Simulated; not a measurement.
# Gd3Pd7P4, PBE +U: a self-consistent calculation at fixed positions

Program: an electronic-structure code (development build), plane waves with its own PAW datasets. The cell matches entry 8102941 of the Crystallography Open Database, at 1.016 times its volume per atom.

## Input

Lengths are in Å, energies in eV and positions fractional. Keys for the starting density, mixing and convergence are left out.

```yaml
crystal:
  lattice:
    - [7.7138582, 2.00988526, 0.0]
    - [7.7138582, -2.00988526, 0.0]
    - [5.52693819, 0.0, -7.64639964]
  atoms:
    - { symbol: Gd, position: [0.68046, 0.68046, 0.31632], spin: 7.0 }
    - { symbol: Gd, position: [0.31954, 0.31954, 0.68368], spin: -7.0 }
    - { symbol: Gd, position: [0.0, 0.0, 0.0], spin: 7.0 }
    - { symbol: Pd, position: [0.50957, 0.50957, 0.26382], spin: -1.0 }
    - { symbol: Pd, position: [0.49043, 0.49043, 0.73618], spin: 1.0 }
    - { symbol: Pd, position: [0.30562, 0.30562, 0.36016], spin: -1.0 }
    - { symbol: Pd, position: [0.69438, 0.69438, 0.63984], spin: 1.0 }
    - { symbol: Pd, position: [0.1664, 0.1664, 0.08757], spin: -1.0 }
    - { symbol: Pd, position: [0.8336, 0.8336, 0.91243], spin: 1.0 }
    - { symbol: Pd, position: [0.0, 0.0, 0.5], spin: -1.0 }
    - { symbol: P, position: [0.34016, 0.34016, 0.0642] }
    - { symbol: P, position: [0.65984, 0.65984, 0.9358] }
    - { symbol: P, position: [0.10537, 0.10537, 0.608] }
    - { symbol: P, position: [0.89463, 0.89463, 0.392] }
kpoints:
  mp_grid: { grid: [5, 5, 3], shift: [0.5, 0.5, 0.0] }
magnetization:
  spin_polarized: true
scf:
  occupations: { method: fermi_dirac, width: 0.018 }
  lower_state_search: "off"
hamiltonian:
  pseudopotentials: { kind: paw }
  xc: pbe
  hubbard:
    projectors: atomic
    sites:
      - { species: Gd, l: f, u_eff: 4.23 }
      - { species: Pd, l: d, u_eff: 2.61 }
total_charge: 1
basis:
  ecutwfc: 420
```

## Result

- Free energy: -79855.9516 eV per cell, -5703.9965 eV per atom (its zero depends on the PAW datasets)
- Energy extrapolated to zero smearing: -79855.9479 eV per cell
- Valence electrons: 199
- k-points at the start of the run: 24
- Spin: collinear
- Total spin moment of the cell: about 7.1 μB

Electrons near each atom are the smooth valence density's integral over a sphere (radii in Å: Gd 1.40, Pd 1.40, P 1.39). The spheres may overlap, only waves up to 11 Å⁻¹ are summed, and the values aren't ionic charges. The spin moments are the program's own, from other spheres that don't overlap.

| Atom | Electrons | Spin moment, μB |
|---|---|---|
| Gd 1 | 15.69 | 7.03 |
| Gd 2 | 15.69 | -7.03 |
| Gd 3 | 15.62 | 7.04 |
| Pd 4 | 17.46 | -0.01 |
| Pd 5 | 17.46 | 0.01 |
| Pd 6 | 17.47 | 0.00 |
| Pd 7 | 17.47 | 0.01 |
| Pd 8 | 17.45 | -0.01 |
| Pd 9 | 17.45 | 0.01 |
| Pd 10 | 17.50 | 0.01 |
| P 11 | 4.69 | -0.02 |
| P 12 | 4.69 | 0.00 |
| P 13 | 4.76 | -0.01 |
| P 14 | 4.76 | 0.01 |

Long-wave Fourier components of the smooth valence density, as its integral over the cell times exp(-iG·r), in electrons:

| h k l | d, Å | Re | Im |
|---|---|---|---|
| 0 0 1 | 7.646 | -8.15 | 0.00 |
| 1 1 1 | 7.417 | -14.9 | 0.00 |
| 1 1 0 | 6.252 | 1.65 | 0.00 |
| 1 1 2 | 4.715 | -20.0 | 0.00 |
| 1 1 -1 | 3.858 | 16.0 | 0.00 |
| 0 1 0 | 3.827 | -6.05 | 0.00 |
| 1 0 0 | 3.827 | -6.05 | 0.00 |
| 0 0 2 | 3.823 | -5.43 | 0.00 |
| 2 2 1 | 3.768 | -8.74 | 0.00 |
| 2 2 2 | 3.708 | 17.4 | 0.00 |
| 0 1 1 | 3.698 | 7.29 | 0.00 |
| 1 0 1 | 3.698 | 7.29 | 0.00 |
| 0 1 -1 | 3.200 | 25.0 | 0.00 |
| 1 0 -1 | 3.200 | 25.0 | 0.00 |

This state isn't known to be the ground state.
